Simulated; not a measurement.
# S6P2Tl2, BLYP: a self-consistent calculation at fixed positions

Program: an electronic-structure code (development build), plane waves with its own PAW datasets. The cell is a known structure type with other elements put in, at an estimated volume. It was generated, and needn't be a real material.

## Input

Lengths are in Å, energies in eV and positions fractional. Keys for the starting density, mixing and convergence are left out.

```yaml
crystal:
  lattice:
    - [5.758209, 3.594643, 0.0]
    - [5.758209, -3.594643, 0.0]
    - [1.612678, -3.594643, -5.534219]
  atoms:
    - { symbol: S, position: [0.1818, 0.1349, 0.0469] }
    - { symbol: S, position: [0.8182, 0.8651, 0.9531] }
    - { symbol: P, position: [0.3455, 0.937, 0.4085] }
    - { symbol: P, position: [0.6545, 0.063, 0.5915] }
    - { symbol: S, position: [0.279, 0.221, 0.5] }
    - { symbol: S, position: [0.721, 0.779, 0.5] }
    - { symbol: S, position: [0.2905, 0.6485, 0.642] }
    - { symbol: S, position: [0.7095, 0.3515, 0.358] }
    - { symbol: Tl, position: [0.2715, 0.7285, 0.0] }
    - { symbol: Tl, position: [0.7285, 0.2715, 0.0] }
kpoints:
  mp_grid: { grid: [3, 4, 3], shift: [0.0, 0.0, 0.5] }
magnetization:
  spin_polarized: false
scf:
  occupations: { method: fermi_dirac }
  lower_state_search: "off"
hamiltonian:
  pseudopotentials: { kind: paw }
  xc: blyp
basis:
  ecutwfc: 420
```

## Result

- Free energy: -29903.0218 eV per cell, -2990.3022 eV per atom (its zero depends on the PAW datasets)
- Energy extrapolated to zero smearing: -29903.0038 eV per cell
- Valence electrons: 72
- k-points at the start of the run: 19
- Spin: not polarised

Electrons near each atom are the smooth valence density's integral over a sphere (radii in Å: S 1.32, P 1.39, Tl 1.40). The spheres may overlap, only waves up to 11 Å⁻¹ are summed, and the values aren't ionic charges.

| Atom | Electrons |
|---|---|
| S 1 | 5.46 |
| S 2 | 5.46 |
| P 3 | 5.29 |
| P 4 | 5.29 |
| S 5 | 5.41 |
| S 6 | 5.41 |
| S 7 | 5.45 |
| S 8 | 5.45 |
| Tl 9 | 11.36 |
| Tl 10 | 11.36 |

Long-wave Fourier components of the smooth valence density, as the integral over the cell of the density times exp(-iG·r), in electrons:

| h k l | d, Å | Re | Im |
|---|---|---|---|
| 0 1 1 | 5.669 | -7.09 | 0.00 |
| 1 0 0 | 5.669 | -7.09 | 0.00 |
| 0 0 1 | 5.534 | 8.86 | 0.00 |
| 1 1 0 | 5.528 | 15.2 | 0.00 |
| 0 1 0 | 4.984 | 5.57 | 0.00 |
| 1 0 -1 | 4.984 | 5.57 | 0.00 |
| 1 1 1 | 4.609 | 12.4 | 0.00 |
| 1 -1 -1 | 3.595 | -4.00 | 0.00 |
| 1 1 -1 | 3.457 | 22.4 | 0.00 |
| 1 0 1 | 3.385 | 5.61 | 0.00 |
| 0 1 2 | 3.385 | 5.61 | 0.00 |
| 1 2 1 | 3.382 | -9.37 | 0.00 |
| 2 1 0 | 3.382 | -9.37 | 0.00 |
| 1 -1 0 | 3.015 | -9.74 | 0.00 |

This state isn't known to be the ground state.
